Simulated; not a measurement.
# NdCuGa3, r2SCAN +U: a self-consistent calculation at fixed positions

Program: an electronic-structure code (development build), plane waves with its own PAW datasets. The cell matches entry 4344618 of the Crystallography Open Database, at 1.029 times its volume per atom.

## Input

Lengths are in Å, energies in eV and positions fractional. Keys for the starting density, mixing and convergence are left out.

```yaml
crystal:
  lattice:
    - [0.0, 4.231598, 0.0]
    - [4.231598, 0.0, 0.0]
    - [2.115799, 2.115799, -5.254539]
  atoms:
    - { symbol: Nd, position: [0.5691, 0.5691, 0.8618] }
    - { symbol: Cu, position: [0.1834, 0.1834, 0.6332] }
    - { symbol: Ga, position: [0.9558, 0.9558, 0.0884] }
    - { symbol: Ga, position: [0.8197, 0.3197, 0.3606] }
    - { symbol: Ga, position: [0.3197, 0.8197, 0.3606] }
kpoints:
  mp_grid: { grid: [5, 5, 4], shift: [0.0, 0.0, 0.0] }
magnetization:
  spin_polarized: false
scf:
  occupations: { method: fermi_dirac }
hamiltonian:
  pseudopotentials: { kind: paw }
  xc: r2scan
  hubbard:
    projectors: atomic
    sites:
      - { species: Cu, l: d, u_eff: 2.48 }
      - { species: Nd, l: f, u_eff: 6.57 }
basis:
  ecutwfc: 500
```

## Result

- Free energy: -25344.9011 eV per cell, -5068.9802 eV per atom (its zero depends on the PAW datasets)
- Energy extrapolated to zero smearing: -25344.8469 eV per cell
- Valence electrons: 72
- k-points at the start of the run: 51 (the crystal's symmetry wasn't imposed)
- Spin: not polarised

Electrons near each atom are the smooth valence density's integral over a sphere (radii in Å: Nd 1.40, Cu 1.40, Ga 1.40). The spheres may overlap, only waves up to 11 Å⁻¹ are summed, and the values aren't ionic charges.

| Atom | Electrons |
|---|---|
| Nd 1 | 11.55 |
| Cu 2 | 18.80 |
| Ga 3 | 12.41 |
| Ga 4 | 12.19 |
| Ga 5 | 12.19 |

Eigenvalues of the Hubbard occupation matrices (for one spin):

- Nd 1 4f: 0.00 0.00 0.00 0.00 0.00 0.79 0.98
- Cu 2 3d: 0.98 0.99 0.99 0.99 0.99

Long-wave Fourier components of the smooth valence density, as the integral over the cell of the density times exp(-iG·r), in electrons:

| h k l | d, Å | Re | Im |
|---|---|---|---|
| 0 0 1 | 5.255 | -9.63 | -2.44 |
| 0 1 0 | 3.925 | 8.67 | -8.31 |
| 0 1 1 | 3.925 | 8.67 | 8.31 |
| 1 0 0 | 3.925 | 8.66 | -8.30 |
| 1 0 1 | 3.925 | 8.67 | 8.31 |
| 1 1 1 | 2.992 | 12.0 | 0.00 |
| 1 -1 0 | 2.992 | 12.0 | 0.00 |
| 0 1 2 | 2.698 | -8.93 | -16.2 |
| 0 1 -1 | 2.698 | -8.93 | 16.2 |
| 1 0 2 | 2.698 | -8.93 | -16.2 |
| 1 0 -1 | 2.698 | -8.95 | 16.2 |
| 0 0 2 | 2.627 | -1.60 | 0.77 |
| 1 1 0 | 2.600 | 12.2 | -22.6 |
| 1 1 2 | 2.600 | 12.2 | 22.6 |

A later search on this cell and these settings reached a state 1.4 meV per atom lower, so the state above isn't the ground state. Spin polarisation was switched off, and a magnetic state may lie much lower.
